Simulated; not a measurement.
# CrCo, PBE with spin-orbit coupling: a self-consistent calculation at fixed positions

Program: an electronic-structure code (development build), plane waves with its own PAW datasets. The cell is a known structure type with other elements put in, at an estimated volume, with no exact symmetry. It was generated, and needn't be a real material.

## Input

Lengths are in Å, energies in eV and positions fractional. Keys for the starting density, mixing and convergence are left out.

```yaml
crystal:
  lattice:
    - [2.83258666, 0.12570772, -0.00338545]
    - [-0.04759999, 2.9519536, 0.05299494]
    - [0.03614336, -0.03511578, 2.96186351]
  atoms:
    - { symbol: Cr, position: [0.98715707, 0.996985068, 0.019564575], spin: 1.71, spin_axis: [0.0, 0.0, 1.0] }
    - { symbol: Co, position: [0.488451447, 0.519972976, 0.496030341], spin: 1.71, spin_axis: [0.86603, 0.0, 0.5] }
kpoints:
  mp_grid: { grid: [6, 6, 6], shift: [0.0, 0.0, 0.5] }
magnetization:
  noncollinear: true
  spin_orbit: true
scf:
  occupations: { method: fermi_dirac }
hamiltonian:
  pseudopotentials: { kind: paw_fr }
  xc: pbe
basis:
  ecutwfc: 420
```

## Result

The moments were held by a constraint that the input above leaves out: spin_locking {"lock_directions": true}.

- Free energy: -8503.8094 eV per cell, -4251.9047 eV per atom (its zero depends on the PAW datasets)
- Energy extrapolated to zero smearing: -8503.7771 eV per cell
- Valence electrons: 31
- k-points at the start of the run: 216
- Spin: spinor wavefunctions
- Total spin moment of the cell: about (1.1, 0.0, 2.6) μB

Electrons near each atom are the smooth valence density's integral over a sphere (radii in Å: Cr 1.40, Co 1.39). The spheres may overlap, only waves up to 11 Å⁻¹ are summed, and the values aren't ionic charges. The spin moments are the program's own, under a smooth weight round each atom that overlaps its neighbours', so an atom can show some of a neighbour's spin and they needn't add up to the total.

| Atom | Electrons | Spin moment (x, y, z), μB |
|---|---|---|
| Cr 1 | 13.59 | 0.01, 0.00, 1.74 |
| Co 2 | 16.87 | 1.07, 0.00, 0.70 |

Long-wave Fourier components of the smooth valence density, as its integral over the cell times exp(-iG·r), in electrons:

| h k l | d, Å | Re | Im |
|---|---|---|---|
| 0 0 1 | 2.962 | -3.29 | -1.46 |
| 0 1 0 | 2.952 | -3.12 | 1.75 |
| 1 0 0 | 2.834 | -3.20 | -0.16 |
| 0 1 1 | 2.097 | 16.7 | -1.71 |
| 0 1 -1 | 2.085 | 16.5 | -0.51 |
| 1 1 0 | 2.074 | 16.6 | 0.16 |
| 1 0 1 | 2.058 | 16.5 | 0.67 |
| 1 0 -1 | 2.037 | 16.2 | 1.81 |
| 1 -1 0 | 2.016 | 16.0 | 2.29 |
| 1 1 1 | 1.708 | -2.74 | 0.10 |
| 1 1 -1 | 1.690 | -2.84 | 1.81 |
| 1 -1 1 | 1.669 | -2.53 | -2.08 |
| 1 -1 -1 | 1.664 | -2.68 | -0.41 |
| 0 0 2 | 1.481 | 11.2 | -0.72 |
